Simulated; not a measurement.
# SrAs2O7Pr3In, PBE: a self-consistent calculation at fixed positions

Program: an electronic-structure code (development build), plane waves with its own PAW datasets. The cell is a stack of two films. It was generated, and needn't be a real material.

## Input

Lengths are in Å, energies in eV and positions fractional. Keys for the starting density, mixing and convergence are left out.

```yaml
crystal:
  lattice:
    - [4.932729, -0.000484, 0.006405]
    - [0.000488, -5.019857, -0.109406]
    - [0.012136, 0.205452, 9.385265]
  atoms:
    - { symbol: Sr, position: [0.326181, 0.991463, 0.217732] }
    - { symbol: As, position: [0.877769, 0.461903, 0.408228] }
    - { symbol: As, position: [0.863756, 0.539976, 0.096066] }
    - { symbol: O, position: [0.57254, 0.295615, 0.0434] }
    - { symbol: O, position: [0.580164, 0.262622, 0.412514] }
    - { symbol: O, position: [0.985934, 0.35784, 0.229623] }
    - { symbol: O, position: [0.178733, 0.680423, 0.065797] }
    - { symbol: O, position: [0.175682, 0.688171, 0.396948] }
    - { symbol: O, position: [0.759264, 0.68911, 0.229589] }
    - { symbol: Pr, position: [0.092452, 0.887052, 0.63866] }
    - { symbol: Pr, position: [0.027619, 0.386441, 0.863838] }
    - { symbol: Pr, position: [0.542555, 0.908145, 0.889537] }
    - { symbol: In, position: [0.53479, 0.368256, 0.635902] }
    - { symbol: O, position: [0.975198, 0.859169, 0.865461] }
kpoints:
  mp_grid: { grid: [4, 4, 2], shift: [0.0, 0.5, 0.0] }
magnetization:
  spin_polarized: false
scf:
  occupations: { method: fermi_dirac, width: 0.0209 }
  lower_state_search: "off"
hamiltonian:
  pseudopotentials: { kind: paw }
  xc: pbe
basis:
  ecutwfc: 420
```

## Result

- Free energy: -43627.0026 eV per cell, -3116.2145 eV per atom (its zero depends on the PAW datasets)
- Energy extrapolated to zero smearing: -43626.9718 eV per cell
- Valence electrons: 134
- k-points at the start of the run: 16
- Spin: not polarised

Electrons near each atom are the smooth valence density's integral over a sphere (radii in Å: Sr 1.40, As 1.40, O 0.95, Pr 1.40, In 1.40). The spheres may overlap, only waves up to 11 Å⁻¹ are summed, and the values aren't ionic charges.

| Atom | Electrons |
|---|---|
| Sr 1 | 8.21 |
| As 2 | 15.14 |
| As 3 | 17.37 |
| O 4 | 5.62 |
| O 5 | 5.70 |
| O 6 | 5.95 |
| O 7 | 5.83 |
| O 8 | 5.65 |
| O 9 | 6.05 |
| Pr 10 | 10.56 |
| Pr 11 | 10.73 |
| Pr 12 | 10.61 |
| In 13 | 11.59 |
| O 14 | 5.72 |

Long-wave Fourier components of the smooth valence density, as its integral over the cell times exp(-iG·r), in electrons:

| h k l | d, Å | Re | Im |
|---|---|---|---|
| 0 0 1 | 9.379 | 9.45 | -7.97 |
| 0 1 0 | 5.016 | -25.0 | 2.29 |
| 1 0 0 | 4.933 | 17.8 | 11.8 |
| 0 0 2 | 4.689 | 1.25 | 1.49 |
| 0 1 -1 | 4.506 | 1.50 | -7.59 |
| 1 0 1 | 4.370 | 11.1 | -4.73 |
| 1 0 -1 | 4.361 | -4.27 | 9.55 |
| 0 1 1 | 4.345 | 4.52 | 25.3 |
| 1 1 0 | 3.518 | -8.23 | -6.34 |
| 1 -1 0 | 3.517 | -27.8 | -34.9 |
| 0 1 -2 | 3.503 | -11.7 | -5.67 |
| 1 0 2 | 3.403 | -5.84 | 11.6 |
| 1 0 -2 | 3.394 | 0.10 | -1.88 |
| 0 1 2 | 3.353 | -9.40 | 1.78 |

This state isn't known to be the ground state.
